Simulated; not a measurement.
# LaF6Ba2Ni, PBE +U: a self-consistent calculation at fixed positions

Program: an electronic-structure code (development build), plane waves with its own PAW datasets. The cell is a known structure type with other elements put in, at an estimated volume. It was generated, and needn't be a real material.

## Input

Lengths are in Å, energies in eV and positions fractional. Keys for the starting density, mixing and convergence are left out.

```yaml
crystal:
  lattice:
    - [3.047263, 3.09925, 4.351993]
    - [3.050495, -3.078002, 4.351993]
    - [6.147889, 0.0, 0.0]
  atoms:
    - { symbol: La, position: [0.5, 0.5, 0.0] }
    - { symbol: F, position: [0.207, 0.749, 0.296] }
    - { symbol: F, position: [0.793, 0.251, 0.704] }
    - { symbol: F, position: [0.803, 0.247, 0.236] }
    - { symbol: F, position: [0.197, 0.753, 0.764] }
    - { symbol: Ba, position: [0.752, 0.74, 0.258] }
    - { symbol: Ba, position: [0.248, 0.26, 0.742] }
    - { symbol: Ni, position: [0.0, 0.0, 0.5] }
    - { symbol: F, position: [0.262, 0.188, 0.278] }
    - { symbol: F, position: [0.738, 0.812, 0.722] }
kpoints:
  mp_grid: { grid: [4, 4, 4], shift: [0.0, 0.5, 0.0] }
magnetization:
  spin_polarized: true
scf:
  occupations: { method: fermi_dirac }
hamiltonian:
  pseudopotentials: { kind: paw }
  xc: pbe
  hubbard:
    projectors: all-electron-ortho-atomic
    sites: [{ species: Ni, l: d, u_eff: 1.7 }]
    double_counting: amf
basis:
  ecutwfc: 420
```

## Result

- Free energy: -28847.0556 eV per cell, -2884.7056 eV per atom (its zero depends on the PAW datasets)
- Energy extrapolated to zero smearing: -28846.9131 eV per cell
- Valence electrons: 91
- k-points at the start of the run: 32
- Spin: collinear
- Total spin moment of the cell: about -0.6 μB

Electrons near each atom are the smooth valence density's integral over a sphere (radii in Å: La 1.40, F 0.96, Ba 1.40, Ni 1.38). The spheres may overlap, only waves up to 11 Å⁻¹ are summed, and the values aren't ionic charges. The spin moments are the program's own, from other spheres that don't overlap.

| Atom | Electrons | Spin moment, μB |
|---|---|---|
| La 1 | 8.43 | -0.18 |
| F 2 | 6.73 | -0.01 |
| F 3 | 6.73 | -0.01 |
| F 4 | 6.72 | -0.01 |
| F 5 | 6.72 | -0.01 |
| Ba 6 | 7.41 | -0.13 |
| Ba 7 | 7.41 | -0.13 |
| Ni 8 | 17.99 | 1.10 |
| F 9 | 6.72 | -0.01 |
| F 10 | 6.72 | -0.01 |

Eigenvalues of the Hubbard occupation matrices (spin up; spin down):

- Ni 8 3d: 0.98 0.98 0.99 0.99 0.99; 0.10 0.75 0.97 0.98 0.98

Long-wave Fourier components of the smooth valence density, as its integral over the cell times exp(-iG·r), in electrons:

| h k l | d, Å | Re | Im |
|---|---|---|---|
| 1 0 0 | 5.043 | 15.5 | 0.00 |
| 0 0 1 | 5.035 | -14.2 | 0.00 |
| 0 1 0 | 5.032 | 12.9 | 0.00 |
| 1 1 1 | 5.008 | -13.6 | 0.00 |
| 0 1 1 | 4.359 | -23.4 | 0.00 |
| 1 0 1 | 4.356 | -23.3 | 0.00 |
| 1 1 0 | 4.352 | 22.9 | 0.00 |
| 1 0 -1 | 3.089 | -14.9 | 0.00 |
| 1 -1 0 | 3.089 | 14.1 | 0.00 |
| 0 1 -1 | 3.083 | -15.3 | 0.00 |
| 2 1 1 | 3.075 | -15.4 | 0.00 |
| 1 1 2 | 3.074 | 14.5 | 0.00 |
| 1 2 1 | 3.071 | -15.3 | 0.00 |
| 1 -1 -1 | 2.635 | -5.49 | 0.00 |

This state isn't known to be the ground state.
